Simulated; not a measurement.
# Si2Cl6Na2, a composed functional: a self-consistent calculation at fixed positions

Program: an electronic-structure code (development build), plane waves with its own PAW datasets. The cell is a known structure type with other elements put in, at an estimated volume. It was generated, and needn't be a real material.

## Input

Lengths are in Å, energies in eV and positions fractional. Keys for the starting density, mixing and convergence are left out.

```yaml
crystal:
  lattice:
    - [3.204169, 5.549779, 0.0]
    - [-3.204169, 5.549779, 0.0]
    - [0.0, 0.0, 6.35866]
  atoms:
    - { symbol: Si, position: [0.3333, 0.3334, 0.5] }
    - { symbol: Si, position: [0.6666, 0.6667, 0.5] }
    - { symbol: Cl, position: [0.5, 0.5, 0.2422] }
    - { symbol: Cl, position: [0.5, 0.0, 0.2422] }
    - { symbol: Cl, position: [0.0, 0.5, 0.2422] }
    - { symbol: Cl, position: [0.0, 0.5, 0.7578] }
    - { symbol: Cl, position: [0.5, 0.0, 0.7578] }
    - { symbol: Cl, position: [0.5, 0.5, 0.7578] }
    - { symbol: Na, position: [0.0, 0.0, 0.0] }
    - { symbol: Na, position: [0.0, 0.0, 0.5] }
kpoints:
  mp_grid: { grid: [3, 3, 3], shift: [0.0, 0.0, 0.0] }
magnetization:
  spin_polarized: false
scf:
  occupations: { method: fermi_dirac }
  lower_state_search: "off"
hamiltonian:
  pseudopotentials: { kind: paw }
  xc: { exchange: { pbe: 0.35, rpbe: 0.65 }, correlation: pbe }
basis:
  ecutwfc: 420
```

## Result

- Free energy: -10748.7693 eV per cell, -1074.8769 eV per atom (its zero depends on the PAW datasets)
- Energy extrapolated to zero smearing: -10748.7339 eV per cell
- Valence electrons: 68
- k-points at the start of the run: 8
- Spin: not polarised

Electrons near each atom are the smooth valence density's integral over a sphere (radii in Å: Si 1.40, Cl 1.28, Na 1.40). The spheres may overlap, only waves up to 11 Å⁻¹ are summed, and the values aren't ionic charges.

| Atom | Electrons |
|---|---|
| Si 1 | 3.14 |
| Si 2 | 3.14 |
| Cl 3 | 6.26 |
| Cl 4 | 6.26 |
| Cl 5 | 6.26 |
| Cl 6 | 6.26 |
| Cl 7 | 6.26 |
| Cl 8 | 6.26 |
| Na 9 | 8.06 |
| Na 10 | 8.09 |

Long-wave Fourier components of the smooth valence density, as its integral over the cell times exp(-iG·r), in electrons:

| h k l | d, Å | Re | Im |
|---|---|---|---|
| 0 0 1 | 6.359 | -3.95 | 0.00 |
| 0 1 0 | 5.550 | 1.29 | 0.00 |
| 1 0 0 | 5.550 | 1.29 | 0.00 |
| 1 1 0 | 5.550 | 1.29 | 0.00 |
| 0 1 1 | 4.181 | 1.48 | 0.00 |
| 0 1 -1 | 4.181 | 1.48 | 0.00 |
| 1 0 1 | 4.181 | 1.48 | 0.00 |
| 1 0 -1 | 4.181 | 1.48 | 0.00 |
| 1 1 1 | 4.181 | 1.48 | 0.00 |
| 1 1 -1 | 4.181 | 1.48 | 0.00 |
| 1 -1 0 | 3.204 | 8.10 | 0.00 |
| 1 2 0 | 3.204 | 8.10 | 0.00 |
| 2 1 0 | 3.204 | 8.10 | 0.00 |
| 0 0 2 | 3.179 | -6.93 | 0.00 |

This state isn't known to be the ground state.
